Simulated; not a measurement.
# Co4As12, PBE: a self-consistent calculation at fixed positions

Program: an electronic-structure code (development build), plane waves with its own PAW datasets. The cell is strained, with displaced atoms. It was generated, and needn't be a real material.

## Input

Lengths are in Å, energies in eV and positions fractional. Keys for the starting density, mixing and convergence are left out.

```yaml
crystal:
  lattice:
    - [-4.31093, 4.148623, 4.084431]
    - [4.3477, -4.303457, 4.276036]
    - [4.165973, 4.1585, -4.239266]
  atoms:
    - { symbol: Co, position: [0.494318, 0.500229, 0.500648] }
    - { symbol: Co, position: [0.001034, 0.004033, 0.497657] }
    - { symbol: Co, position: [0.493594, 0.005888, 0.000434] }
    - { symbol: Co, position: [0.990685, 0.497521, 0.996412] }
    - { symbol: As, position: [0.492878, 0.150964, 0.347918] }
    - { symbol: As, position: [0.805029, 0.14783, 0.654345] }
    - { symbol: As, position: [0.496539, 0.846949, 0.647685] }
    - { symbol: As, position: [0.186206, 0.847989, 0.340853] }
    - { symbol: As, position: [0.342406, 0.503071, 0.145582] }
    - { symbol: As, position: [0.649068, 0.80519, 0.161226] }
    - { symbol: As, position: [0.640257, 0.495599, 0.852791] }
    - { symbol: As, position: [0.353377, 0.194535, 0.852624] }
    - { symbol: As, position: [0.154837, 0.355687, 0.497393] }
    - { symbol: As, position: [0.151197, 0.657071, 0.80268] }
    - { symbol: As, position: [0.841765, 0.650593, 0.501967] }
    - { symbol: As, position: [0.847442, 0.357879, 0.209834] }
kpoints:
  mp_grid: { grid: [3, 3, 3], shift: [0.0, 0.0, 0.5] }
magnetization:
  spin_polarized: false
scf:
  occupations: { method: fermi_dirac }
  lower_state_search: "off"
hamiltonian:
  pseudopotentials: { kind: paw }
  xc: pbe
basis:
  ecutwfc: 420
```

## Result

- Free energy: -78782.1929 eV per cell, -4923.8871 eV per atom (its zero depends on the PAW datasets)
- Energy extrapolated to zero smearing: -78782.1696 eV per cell
- Valence electrons: 248
- k-points at the start of the run: 14
- Spin: not polarised

Electrons near each atom are the smooth valence density's integral over a sphere (radii in Å: Co 1.39, As 1.40). The spheres may overlap, only waves up to 11 Å⁻¹ are summed, and the values aren't ionic charges.

| Atom | Electrons |
|---|---|
| Co 1 | 17.06 |
| Co 2 | 17.05 |
| Co 3 | 17.07 |
| Co 4 | 17.04 |
| As 5 | 14.07 |
| As 6 | 14.08 |
| As 7 | 14.07 |
| As 8 | 14.10 |
| As 9 | 14.09 |
| As 10 | 14.12 |
| As 11 | 14.11 |
| As 12 | 14.15 |
| As 13 | 14.13 |
| As 14 | 14.11 |
| As 15 | 14.11 |
| As 16 | 14.14 |

Long-wave Fourier components of the smooth valence density, as its integral over the cell times exp(-iG·r), in electrons:

| h k l | d, Å | Re | Im |
|---|---|---|---|
| 1 -1 0 | 6.046 | -17.3 | -2.07 |
| 0 1 -1 | 6.000 | -17.8 | -0.91 |
| 0 1 0 | 5.985 | -18.2 | 0.05 |
| 1 0 -1 | 5.939 | -18.7 | -0.07 |
| 0 0 1 | 5.842 | -18.0 | -1.21 |
| 1 0 0 | 5.783 | -18.3 | -1.50 |
| 1 -1 -1 | 4.255 | -41.3 | -3.30 |
| 1 1 -1 | 4.178 | -38.7 | -2.04 |
| 1 -1 1 | 4.150 | -42.4 | -3.85 |
| 1 -2 0 | 3.522 | -12.9 | -1.51 |
| 1 -2 1 | 3.494 | -16.2 | -2.92 |
| 0 2 -1 | 3.490 | -15.7 | -0.10 |
| 2 -1 -1 | 3.458 | -11.9 | 3.06 |
| 1 1 -2 | 3.432 | -15.4 | -0.07 |

This state isn't known to be the ground state.
